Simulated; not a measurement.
# I6RbReSr2, r2SCAN: a self-consistent calculation at fixed positions

Program: an electronic-structure code (development build), plane waves with its own PAW datasets. The cell is a known structure type with other elements put in, at an estimated volume. It was generated, and needn't be a real material.

## Input

Lengths are in Å, energies in eV and positions fractional. Keys for the starting density, mixing and convergence are left out.

```yaml
crystal:
  lattice:
    - [0.0, 7.787751, 0.0]
    - [7.787751, 0.0, 0.0]
    - [3.893875, 3.893875, -5.565699]
  atoms:
    - { symbol: I, position: [0.2282, 0.2897, 0.0] }
    - { symbol: I, position: [0.2897, 0.7718, 0.0] }
    - { symbol: I, position: [0.7718, 0.7103, 0.0] }
    - { symbol: I, position: [0.7103, 0.2282, 0.0] }
    - { symbol: Rb, position: [0.0, 0.0, 0.0] }
    - { symbol: Re, position: [0.5, 0.5, 0.0] }
    - { symbol: Sr, position: [0.75, 0.25, 0.5] }
    - { symbol: Sr, position: [0.25, 0.75, 0.5] }
    - { symbol: I, position: [0.2575, 0.2575, 0.485] }
    - { symbol: I, position: [0.7425, 0.7425, 0.515] }
kpoints:
  mp_grid: { grid: [3, 3, 3], shift: [0.0, 0.0, 0.5] }
magnetization:
  spin_polarized: false
scf:
  occupations: { method: fermi_dirac, width: 0.0205 }
  lower_state_search: "off"
hamiltonian:
  pseudopotentials: { kind: paw }
  xc: r2scan
basis:
  ecutwfc: 500
```

## Result

- Free energy: -66442.8265 eV per cell, -6644.2826 eV per atom (its zero depends on the PAW datasets)
- Energy extrapolated to zero smearing: -66442.8265 eV per cell
- Valence electrons: 146
- k-points at the start of the run: 6
- Spin: not polarised

Electrons near each atom are the smooth valence density's integral over a sphere (radii in Å: I 1.40, Rb 1.40, Re 1.40, Sr 1.40). The spheres may overlap, only waves up to 11 Å⁻¹ are summed, and the values aren't ionic charges.

| Atom | Electrons |
|---|---|
| I 1 | 15.23 |
| I 2 | 15.23 |
| I 3 | 15.23 |
| I 4 | 15.23 |
| Rb 5 | 7.82 |
| Re 6 | 13.83 |
| Sr 7 | 7.85 |
| Sr 8 | 7.85 |
| I 9 | 15.22 |
| I 10 | 15.22 |

Long-wave Fourier components of the smooth valence density, as its integral over the cell times exp(-iG·r), in electrons:

| h k l | d, Å | Re | Im |
|---|---|---|---|
| 0 1 0 | 6.381 | -10.4 | 0.00 |
| 1 0 0 | 6.381 | -10.4 | 0.00 |
| 0 1 1 | 6.381 | -10.4 | 0.00 |
| 1 0 1 | 6.381 | -10.4 | 0.00 |
| 0 0 1 | 5.566 | 33.8 | 0.00 |
| 1 1 1 | 5.507 | 31.5 | 0.00 |
| 1 -1 0 | 5.507 | 31.5 | 0.00 |
| 1 1 0 | 3.914 | 1.44 | 0.00 |
| 1 1 2 | 3.914 | 1.44 | 0.00 |
| 1 -1 1 | 3.914 | 1.44 | 0.00 |
| 1 -1 -1 | 3.914 | 1.44 | 0.00 |
| 0 2 1 | 3.894 | 6.96 | 0.00 |
| 2 0 1 | 3.894 | 6.96 | 0.00 |
| 0 1 -1 | 3.350 | -3.94 | 0.00 |

This state isn't known to be the ground state.
